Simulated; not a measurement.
# La3Fe3Tl3, a composed functional +U: a self-consistent calculation at fixed positions

Program: an electronic-structure code (development build), plane waves with its own PAW datasets. The cell is a known structure type with other elements put in, then strained and with its atoms displaced. It was generated, and needn't be a real material.

## Input

Lengths are in Å, energies in eV and positions fractional. Keys for the starting density, mixing and convergence are left out.

```yaml
crystal:
  lattice:
    - [7.555113, 0.017468, 0.014862]
    - [-3.762429, 6.528081, -0.111439]
    - [0.009089, -0.073451, 4.544221]
  atoms:
    - { symbol: La, position: [0.419967, 0.009428, 0.038518] }
    - { symbol: La, position: [0.53844, 0.552086, 0.960842] }
    - { symbol: La, position: [0.992653, 0.434961, 0.00551] }
    - { symbol: Fe, position: [0.760384, 0.002778, 0.470968] }
    - { symbol: Fe, position: [0.235862, 0.231648, 0.497577] }
    - { symbol: Fe, position: [0.000784, 0.752397, 0.5065] }
    - { symbol: Tl, position: [0.998144, 0.006503, 0.008689] }
    - { symbol: Tl, position: [0.670873, 0.312876, 0.498841] }
    - { symbol: Tl, position: [0.354307, 0.665872, 0.495097] }
kpoints:
  mp_grid: { grid: [3, 3, 4], shift: [0.0, 0.5, 0.0] }
magnetization:
  spin_polarized: false
scf:
  occupations: { method: fermi_dirac }
  lower_state_search: "off"
hamiltonian:
  pseudopotentials: { kind: paw }
  xc: { exchange: { rpbe: 0.36, rpw86: 0.64 }, correlation: lyp }
  hubbard: { projectors: atomic, sites: [{ species: Fe, l: d, u_eff: 3.35 }] }
basis:
  ecutwfc: 420
```

## Result

- Free energy: -66799.6614 eV per cell, -7422.1846 eV per atom (its zero depends on the PAW datasets)
- Energy extrapolated to zero smearing: -66799.4960 eV per cell
- Valence electrons: 120
- k-points at the start of the run: 19
- Spin: not polarised

Electrons near each atom are the smooth valence density's integral over a sphere (radii in Å: La 1.40, Fe 1.40, Tl 1.40). The spheres may overlap, only waves up to 11 Å⁻¹ are summed, and the values aren't ionic charges.

| Atom | Electrons |
|---|---|
| La 1 | 8.28 |
| La 2 | 8.29 |
| La 3 | 8.26 |
| Fe 4 | 15.32 |
| Fe 5 | 15.30 |
| Fe 6 | 15.23 |
| Tl 7 | 11.45 |
| Tl 8 | 11.60 |
| Tl 9 | 11.58 |

Eigenvalues of the Hubbard occupation matrices (for one spin):

- Fe 4 3d: 0.17 0.64 0.92 0.94 0.96
- Fe 5 3d: 0.22 0.58 0.94 0.94 0.95
- Fe 6 3d: 0.16 0.59 0.94 0.94 0.96

Long-wave Fourier components of the smooth valence density, as its integral over the cell times exp(-iG·r), in electrons:

| h k l | d, Å | Re | Im |
|---|---|---|---|
| 1 0 0 | 6.554 | 8.79 | -0.66 |
| 0 1 0 | 6.534 | 10.5 | -2.46 |
| 1 -1 0 | 6.527 | 8.81 | 1.03 |
| 0 0 1 | 4.542 | -30.8 | -3.26 |
| 0 1 -1 | 3.787 | -1.71 | 4.69 |
| 1 1 0 | 3.781 | 9.04 | 14.7 |
| 2 -1 0 | 3.777 | 5.23 | -20.1 |
| 1 -2 0 | 3.766 | 8.98 | 13.1 |
| 1 -1 1 | 3.763 | 1.54 | 1.36 |
| 1 0 -1 | 3.756 | -2.39 | -1.17 |
| 1 0 1 | 3.712 | -0.30 | -1.65 |
| 1 -1 -1 | 3.695 | -3.16 | -2.69 |
| 0 1 1 | 3.675 | -4.13 | -5.48 |
| 2 0 0 | 3.277 | 0.82 | 2.65 |

This state isn't known to be the ground state.
